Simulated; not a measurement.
# PdIn2, PBE: a self-consistent calculation at fixed positions

Program: an electronic-structure code (development build), plane waves with its own PAW datasets. The cell is a known structure type with other elements put in, then strained and with its atoms displaced. It was generated, and needn't be a real material.

## Input

Lengths are in Å, energies in eV and positions fractional. Keys for the starting density, mixing and convergence are left out.

```yaml
crystal:
  lattice:
    - [-0.000568, 3.342881, 3.319286]
    - [3.337987, -0.002217, 3.320935]
    - [3.34456, 3.351103, -0.00879]
  atoms:
    - { symbol: Pd, position: [0.009466, 0.979336, 0.992063] }
    - { symbol: In, position: [0.226289, 0.23349, 0.258643] }
    - { symbol: In, position: [0.750485, 0.75703, 0.737628] }
kpoints:
  mp_grid: { grid: [5, 5, 5], shift: [0.0, 0.0, 0.0] }
magnetization:
  spin_polarized: false
scf:
  occupations: { method: fermi_dirac }
  lower_state_search: "off"
hamiltonian:
  pseudopotentials: { kind: paw }
  xc: pbe
basis:
  ecutwfc: 420
```

## Result

- Free energy: -18169.6009 eV per cell, -6056.5336 eV per atom (its zero depends on the PAW datasets)
- Energy extrapolated to zero smearing: -18169.5832 eV per cell
- Valence electrons: 44
- k-points at the start of the run: 63
- Spin: not polarised

Electrons near each atom are the smooth valence density's integral over a sphere (radii in Å: Pd 1.40, In 1.40). The spheres may overlap, only waves up to 11 Å⁻¹ are summed, and the values aren't ionic charges.

| Atom | Electrons |
|---|---|
| Pd 1 | 17.25 |
| In 2 | 11.38 |
| In 3 | 11.37 |

Long-wave Fourier components of the smooth valence density, as its integral over the cell times exp(-iG·r), in electrons:

| h k l | d, Å | Re | Im |
|---|---|---|---|
| 0 0 1 | 3.864 | 12.5 | 0.68 |
| 0 1 0 | 3.853 | 14.9 | 1.83 |
| 1 0 0 | 3.851 | 15.1 | -0.73 |
| 1 1 1 | 3.850 | 12.1 | 1.47 |
| 1 0 1 | 3.348 | -3.76 | -1.52 |
| 0 1 1 | 3.341 | -4.00 | 1.58 |
| 1 1 0 | 3.325 | -3.55 | -0.78 |
| 1 1 2 | 2.367 | 20.8 | 3.05 |
| 1 -1 0 | 2.363 | 20.9 | -1.22 |
| 0 1 -1 | 2.363 | 20.9 | 0.94 |
| 1 0 -1 | 2.359 | 20.8 | -0.29 |
| 2 1 1 | 2.355 | 20.5 | 2.72 |
| 1 2 1 | 2.354 | 20.4 | 3.93 |
| 1 0 2 | 2.020 | 8.00 | 0.34 |

This state isn't known to be the ground state.
